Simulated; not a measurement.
# CAgCr2Br6, BLYP: a self-consistent calculation at fixed positions

Program: an electronic-structure code (development build), plane waves with its own PAW datasets. The cell is a known structure type with other elements put in, then strained and with its atoms displaced. It was generated, and needn't be a real material.

## Input

Lengths are in Å, energies in eV and positions fractional. Keys for the starting density, mixing and convergence are left out.

```yaml
crystal:
  lattice:
    - [0.006884, 4.951792, 4.989527]
    - [5.029914, 0.011449, 4.984961]
    - [4.99924, 4.916553, 0.042122]
  atoms:
    - { symbol: C, position: [0.009157, 0.986633, 0.000719] }
    - { symbol: Ag, position: [0.513941, 0.487828, 0.515389] }
    - { symbol: Cr, position: [0.234332, 0.269003, 0.27397] }
    - { symbol: Cr, position: [0.761028, 0.752327, 0.748343] }
    - { symbol: Br, position: [0.258798, 0.709557, 0.26435] }
    - { symbol: Br, position: [0.223937, 0.74656, 0.769848] }
    - { symbol: Br, position: [0.748802, 0.280447, 0.733583] }
    - { symbol: Br, position: [0.739912, 0.262118, 0.254607] }
    - { symbol: Br, position: [0.258245, 0.236493, 0.740462] }
    - { symbol: Br, position: [0.746073, 0.730624, 0.24871] }
kpoints:
  mp_grid: { grid: [3, 3, 3], shift: [0.5, 0.0, 0.0] }
magnetization:
  spin_polarized: false
scf:
  occupations: { method: fermi_dirac }
  lower_state_search: "off"
hamiltonian:
  pseudopotentials: { kind: paw }
  xc: blyp
basis:
  ecutwfc: 420
```

## Result

- Free energy: -31380.9057 eV per cell, -3138.0906 eV per atom (its zero depends on the PAW datasets)
- Energy extrapolated to zero smearing: -31380.3505 eV per cell
- Valence electrons: 93
- k-points at the start of the run: 14
- Spin: not polarised

Electrons near each atom are the smooth valence density's integral over a sphere (radii in Å: C 1.06, Ag 1.40, Cr 1.40, Br 1.40). The spheres may overlap, only waves up to 11 Å⁻¹ are summed, and the values aren't ionic charges.

| Atom | Electrons |
|---|---|
| C 1 | 3.08 |
| Ag 2 | 18.64 |
| Cr 3 | 12.50 |
| Cr 4 | 12.49 |
| Br 5 | 6.09 |
| Br 6 | 6.08 |
| Br 7 | 6.26 |
| Br 8 | 6.12 |
| Br 9 | 6.08 |
| Br 10 | 6.16 |

Long-wave Fourier components of the smooth valence density, as its integral over the cell times exp(-iG·r), in electrons:

| h k l | d, Å | Re | Im |
|---|---|---|---|
| 1 1 1 | 5.760 | -11.9 | 1.67 |
| 1 0 0 | 5.750 | -11.5 | 1.45 |
| 0 1 0 | 5.742 | -17.8 | -1.03 |
| 0 0 1 | 5.695 | -16.0 | 1.62 |
| 0 1 1 | 5.011 | 6.42 | 5.95 |
| 1 1 0 | 4.966 | 5.91 | 1.19 |
| 1 0 1 | 4.928 | 5.88 | -1.07 |
| 1 2 1 | 3.541 | 28.8 | -5.31 |
| 1 -1 0 | 3.522 | 29.1 | -2.43 |
| 2 1 1 | 3.515 | 28.9 | -4.87 |
| 1 0 -1 | 3.514 | 29.1 | 0.50 |
| 1 1 2 | 3.505 | 28.4 | -5.25 |
| 0 1 -1 | 3.482 | 29.4 | 2.36 |
| 0 2 1 | 3.022 | -8.76 | -1.29 |

This state isn't known to be the ground state.
